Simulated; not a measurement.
# MgI2, PBE0: a self-consistent calculation at fixed positions

Program: an electronic-structure code (development build), plane waves with its own PAW datasets. The cell matches entry 2013551 of the Crystallography Open Database, at 1.002 times its volume per atom.

## Input

Lengths are in Å, energies in eV and positions fractional. Keys for the starting density, mixing and convergence are left out.

```yaml
crystal:
  lattice:
    - [4.155937, 0.0, 0.0]
    - [-2.077969, 3.599147, 0.0]
    - [0.0, 0.0, 6.865696]
  atoms:
    - { symbol: Mg, position: [0.0, 0.0, 0.0] }
    - { symbol: I, position: [0.3333, 0.6667, 0.75763] }
    - { symbol: I, position: [0.6667, 0.3333, 0.24237] }
kpoints:
  mp_grid: { grid: [3, 3, 2], shift: [0, 0, 0] }
magnetization:
  spin_polarized: false
scf:
  occupations: { method: fermi_dirac }
hamiltonian:
  pseudopotentials: { kind: paw }
  xc: pbe0
basis:
  ecutwfc: 420
```

## Result

The hybrid ran on the mesh above. Its free energy and density were then corrected to a 5×5×3 mesh, by adding the change that a PBE run showed between the two meshes.

- Free energy: -16961.0948 eV per cell, -5653.6983 eV per atom (its zero depends on the PAW datasets)
- Valence electrons: 44
- k-points at the start of the run: 8
- Spin: not polarised

Electrons near each atom are the smooth valence density's integral over a sphere (radii in Å: Mg 1.40, I 1.40). The spheres may overlap, only waves up to 11 Å⁻¹ are summed, and the values aren't ionic charges.

| Atom | Electrons |
|---|---|
| Mg 1 | 8.78 |
| I 2 | 15.15 |
| I 3 | 15.15 |

Long-wave Fourier components of the smooth valence density, as its integral over the cell times exp(-iG·r), in electrons:

| h k l | d, Å | Re | Im |
|---|---|---|---|
| 0 0 1 | 6.866 | 10.5 | 0.00 |
| 1 -1 0 | 3.599 | -4.12 | 0.00 |
| 0 1 0 | 3.599 | -4.11 | 0.00 |
| 1 0 0 | 3.599 | -4.11 | 0.00 |
| 0 0 2 | 3.433 | -15.0 | 0.00 |
| 1 -1 1 | 3.188 | -11.8 | 0.00 |
| 1 -1 -1 | 3.188 | 25.1 | 0.00 |
| 1 0 1 | 3.188 | 25.1 | 0.00 |
| 1 0 -1 | 3.188 | -11.8 | 0.00 |
| 0 1 1 | 3.188 | -11.8 | 0.00 |
| 0 1 -1 | 3.188 | 25.1 | 0.00 |
| 1 -1 2 | 2.484 | 13.4 | 0.00 |
| 1 -1 -2 | 2.484 | 16.3 | 0.00 |
| 0 1 2 | 2.484 | 13.3 | 0.00 |

This state isn't known to be the ground state.
